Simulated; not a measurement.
# S4Nb2Na, PBE: a self-consistent calculation at fixed positions

Program: an electronic-structure code (development build), plane waves with its own PAW datasets. The cell is a crystal's, with a point defect. It was generated, and needn't be a real material.

## Input

Lengths are in Å, energies in eV and positions fractional. Keys for the starting density, mixing and convergence are left out.

```yaml
crystal:
  lattice:
    - [1.713006, 2.974638, -0.009094]
    - [-1.717148, 2.97703, -0.012681]
    - [0.015472, -0.054231, 14.698146]
  atoms:
    - { symbol: S, position: [0.436113, 0.310692, 0.136103] }
    - { symbol: S, position: [0.574758, 0.653164, 0.638992] }
    - { symbol: S, position: [0.33753, 0.313666, 0.393145] }
    - { symbol: S, position: [0.686019, 0.686358, 0.860948] }
    - { symbol: Nb, position: [0.992232, 0.892187, 0.246974] }
    - { symbol: Nb, position: [0.937645, 0.025819, 0.763639] }
    - { symbol: Na, position: [0.018898, 0.946005, 0.982868] }
kpoints:
  mp_grid: { grid: [6, 6, 2], shift: [0.5, 0.5, 0.0] }
magnetization:
  spin_polarized: false
scf:
  occupations: { method: fermi_dirac }
  lower_state_search: "off"
hamiltonian:
  pseudopotentials: { kind: paw }
  xc: pbe
total_charge: 2
basis:
  ecutwfc: 420
```

## Result

- Free energy: -14218.5412 eV per cell, -2031.2202 eV per atom (its zero depends on the PAW datasets)
- Energy extrapolated to zero smearing: -14218.4541 eV per cell
- Valence electrons: 57
- k-points at the start of the run: 36
- Spin: not polarised

Electrons near each atom are the smooth valence density's integral over a sphere (radii in Å: S 1.32, Nb 1.40, Na 1.40). The spheres may overlap, only waves up to 11 Å⁻¹ are summed, and the values aren't ionic charges.

| Atom | Electrons |
|---|---|
| S 1 | 5.31 |
| S 2 | 4.94 |
| S 3 | 4.73 |
| S 4 | 5.54 |
| Nb 5 | 10.91 |
| Nb 6 | 11.15 |
| Na 7 | 8.33 |

Long-wave Fourier components of the smooth valence density, as its integral over the cell times exp(-iG·r), in electrons:

| h k l | d, Å | Re | Im |
|---|---|---|---|
| 0 0 1 | 14.698 | 9.28 | 1.83 |
| 0 0 2 | 7.349 | -15.7 | 3.16 |
| 0 0 3 | 4.899 | 2.35 | 0.83 |
| 0 0 4 | 3.675 | 9.34 | 3.29 |
| 1 1 0 | 2.976 | 15.0 | 7.64 |
| 0 1 0 | 2.974 | 13.6 | 5.12 |
| 1 0 0 | 2.970 | 12.4 | 2.55 |
| 0 0 5 | 2.940 | 10.1 | 1.10 |
| 1 1 -1 | 2.921 | -2.31 | 0.19 |
| 0 1 -1 | 2.918 | 8.75 | 1.10 |
| 1 1 1 | 2.912 | 15.8 | 4.14 |
| 1 0 -1 | 2.912 | 14.0 | 0.86 |
| 0 1 1 | 2.912 | 5.62 | 4.11 |
| 1 0 1 | 2.910 | 0.67 | 1.54 |

This state isn't known to be the ground state.
